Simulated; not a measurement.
# LuMn6Ge6, r2SCAN: a self-consistent calculation at fixed positions

Program: an electronic-structure code (development build), plane waves with its own PAW datasets. The cell matches entry 1006094 of the Crystallography Open Database, at 1.013 times its volume per atom.

## Input

Lengths are in Å, energies in eV and positions fractional. Keys for the starting density, mixing and convergence are left out.

```yaml
crystal:
  lattice:
    - [5.22185167, 0.0, 0.0]
    - [-2.61092583, 4.52226033, 0.0]
    - [0.0, 0.0, 8.15170485]
  atoms:
    - { symbol: Lu, position: [0.0, 0.0, 0.0] }
    - { symbol: Mn, position: [0.5, 0.0, 0.2486] }
    - { symbol: Mn, position: [0.5, 0.5, 0.2486] }
    - { symbol: Mn, position: [0.0, 0.5, 0.2486] }
    - { symbol: Mn, position: [0.0, 0.5, 0.7514] }
    - { symbol: Mn, position: [0.5, 0.5, 0.7514] }
    - { symbol: Mn, position: [0.5, 0.0, 0.7514] }
    - { symbol: Ge, position: [0.3333, 0.6667, 0.5] }
    - { symbol: Ge, position: [0.6666, 0.3333, 0.5] }
    - { symbol: Ge, position: [0.3333, 0.6667, 0.0] }
    - { symbol: Ge, position: [0.6666, 0.3333, 0.0] }
    - { symbol: Ge, position: [0.0, 0.0, 0.3404] }
    - { symbol: Ge, position: [0.0, 0.0, 0.6596] }
kpoints:
  mp_grid: { grid: [4, 4, 3], shift: [0.0, 0.0, 0.0] }
magnetization:
  spin_polarized: false
scf:
  occupations: { method: methfessel_paxton, width: 0.0212 }
  lower_state_search: "off"
hamiltonian:
  pseudopotentials: { kind: paw }
  xc: r2scan
basis:
  ecutwfc: 500
```

## Result

- Free energy: -63983.5365 eV per cell, -4921.8105 eV per atom (its zero depends on the PAW datasets)
- Energy extrapolated to zero smearing: -63983.5364 eV per cell
- Valence electrons: 199
- k-points at the start of the run: 14
- Spin: not polarised

Electrons near each atom are the smooth valence density's integral over a sphere (radii in Å: Lu 1.40, Mn 1.40, Ge 1.40). The spheres may overlap, only waves up to 11 Å⁻¹ are summed, and the values aren't ionic charges.

| Atom | Electrons |
|---|---|
| Lu 1 | 22.90 |
| Mn 2 | 14.76 |
| Mn 3 | 14.76 |
| Mn 4 | 14.76 |
| Mn 5 | 14.76 |
| Mn 6 | 14.76 |
| Mn 7 | 14.76 |
| Ge 8 | 13.08 |
| Ge 9 | 13.08 |
| Ge 10 | 13.26 |
| Ge 11 | 13.26 |
| Ge 12 | 13.01 |
| Ge 13 | 13.01 |

Long-wave Fourier components of the smooth valence density, as its integral over the cell times exp(-iG·r), in electrons:

| h k l | d, Å | Re | Im |
|---|---|---|---|
| 0 0 1 | 8.152 | 10.1 | 0.00 |
| 0 1 0 | 4.522 | -4.53 | 0.00 |
| 1 0 0 | 4.522 | -4.54 | -0.01 |
| 1 -1 0 | 4.522 | -4.54 | -0.01 |
| 0 0 2 | 4.076 | -17.7 | 0.00 |
| 0 1 1 | 3.954 | 7.52 | 0.00 |
| 0 1 -1 | 3.954 | 7.52 | 0.00 |
| 1 0 1 | 3.954 | 7.52 | 0.00 |
| 1 0 -1 | 3.954 | 7.52 | 0.00 |
| 1 -1 1 | 3.954 | 7.52 | 0.00 |
| 1 -1 -1 | 3.954 | 7.52 | 0.00 |
| 0 1 2 | 3.028 | 10.6 | 0.00 |
| 0 1 -2 | 3.028 | 10.6 | 0.00 |
| 1 0 2 | 3.028 | 10.6 | -0.01 |

This state isn't known to be the ground state.
